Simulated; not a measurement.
# Pr2Cu8P6, r2SCAN +U: a self-consistent calculation at fixed positions

Program: an electronic-structure code (development build), plane waves with its own PAW datasets. The cell is a known structure type with other elements put in, then strained and with its atoms displaced. It was generated, and needn't be a real material.

## Input

Lengths are in Å, energies in eV and positions fractional. Keys for the starting density, mixing and convergence are left out.

```yaml
crystal:
  lattice:
    - [5.703455, 0.050772, -0.013633]
    - [0.050772, 5.597618, -0.015204]
    - [-0.017319, -0.019314, 7.339493]
  atoms:
    - { symbol: Pr, position: [0.264782, 0.275087, 0.005463] }
    - { symbol: Pr, position: [0.744307, 0.75023, 0.987336] }
    - { symbol: Cu, position: [0.495429, 0.04249, 0.673274] }
    - { symbol: Cu, position: [0.480305, 0.472731, 0.665363] }
    - { symbol: Cu, position: [0.984794, 0.498237, 0.679305] }
    - { symbol: Cu, position: [0.020807, 0.001441, 0.666955] }
    - { symbol: Cu, position: [0.002739, 0.968878, 0.335567] }
    - { symbol: Cu, position: [0.979879, 0.495732, 0.326502] }
    - { symbol: Cu, position: [0.524385, 0.504259, 0.337499] }
    - { symbol: Cu, position: [0.523911, 0.980829, 0.337245] }
    - { symbol: P, position: [0.760654, 0.241412, 0.827041] }
    - { symbol: P, position: [0.262977, 0.762654, 0.849596] }
    - { symbol: P, position: [0.252134, 0.767604, 0.152382] }
    - { symbol: P, position: [0.7306, 0.239292, 0.139176] }
    - { symbol: P, position: [0.22151, 0.259835, 0.471264] }
    - { symbol: P, position: [0.744373, 0.760365, 0.511056] }
kpoints:
  mp_grid: { grid: [3, 3, 3], shift: [0.5, 0.5, 0.5] }
magnetization:
  spin_polarized: false
scf:
  occupations: { method: fermi_dirac }
hamiltonian:
  pseudopotentials: { kind: paw }
  xc: r2scan
  hubbard: { projectors: atomic, sites: [{ species: Cu, l: d, u_eff: 5.2 }] }
basis:
  ecutwfc: 500
```

## Result

- Free energy: -71504.9401 eV per cell, -4469.0588 eV per atom (its zero depends on the PAW datasets)
- Energy extrapolated to zero smearing: -71504.6358 eV per cell
- Valence electrons: 208
- k-points at the start of the run: 14
- Spin: not polarised

Electrons near each atom are the smooth valence density's integral over a sphere (radii in Å: Pr 1.40, Cu 1.40, P 1.39). The spheres may overlap, only waves up to 11 Å⁻¹ are summed, and the values aren't ionic charges.

| Atom | Electrons |
|---|---|
| Pr 1 | 10.52 |
| Pr 2 | 10.52 |
| Cu 3 | 19.03 |
| Cu 4 | 18.90 |
| Cu 5 | 18.93 |
| Cu 6 | 19.00 |
| Cu 7 | 19.01 |
| Cu 8 | 18.99 |
| Cu 9 | 18.91 |
| Cu 10 | 18.99 |
| P 11 | 5.03 |
| P 12 | 4.88 |
| P 13 | 4.89 |
| P 14 | 4.82 |
| P 15 | 5.00 |
| P 16 | 5.05 |

Eigenvalues of the Hubbard occupation matrices (for one spin):

- Cu 3 3d: 0.98 0.98 0.99 0.99 0.99
- Cu 4 3d: 0.98 0.98 0.99 0.99 0.99
- Cu 5 3d: 0.98 0.98 0.99 0.99 0.99
- Cu 6 3d: 0.98 0.98 0.99 0.99 0.99
- Cu 7 3d: 0.98 0.98 0.99 0.99 0.99
- Cu 8 3d: 0.98 0.99 0.99 0.99 0.99
- Cu 9 3d: 0.98 0.99 0.99 0.99 0.99
- Cu 10 3d: 0.98 0.99 0.99 0.99 0.99

Long-wave Fourier components of the smooth valence density, as its integral over the cell times exp(-iG·r), in electrons:

| h k l | d, Å | Re | Im |
|---|---|---|---|
| 0 0 1 | 7.339 | -47.6 | 1.69 |
| 1 0 0 | 5.703 | -1.16 | 3.99 |
| 0 1 0 | 5.597 | -1.19 | -2.35 |
| 1 0 -1 | 4.513 | -6.54 | -1.69 |
| 1 0 1 | 4.493 | 6.24 | -2.45 |
| 0 1 -1 | 4.462 | -11.4 | 0.79 |
| 0 1 1 | 4.439 | 8.12 | 1.42 |
| 1 1 0 | 4.031 | -10.5 | 3.70 |
| 1 -1 0 | 3.959 | 10.6 | -9.88 |
| 0 0 2 | 3.670 | -49.9 | 3.09 |
| 1 1 -1 | 3.544 | -0.46 | 0.52 |
| 1 1 1 | 3.522 | -10.6 | 0.02 |
| 1 -1 1 | 3.485 | 5.34 | 4.75 |
| 1 -1 -1 | 3.484 | -4.07 | 5.35 |

This state isn't known to be the ground state.
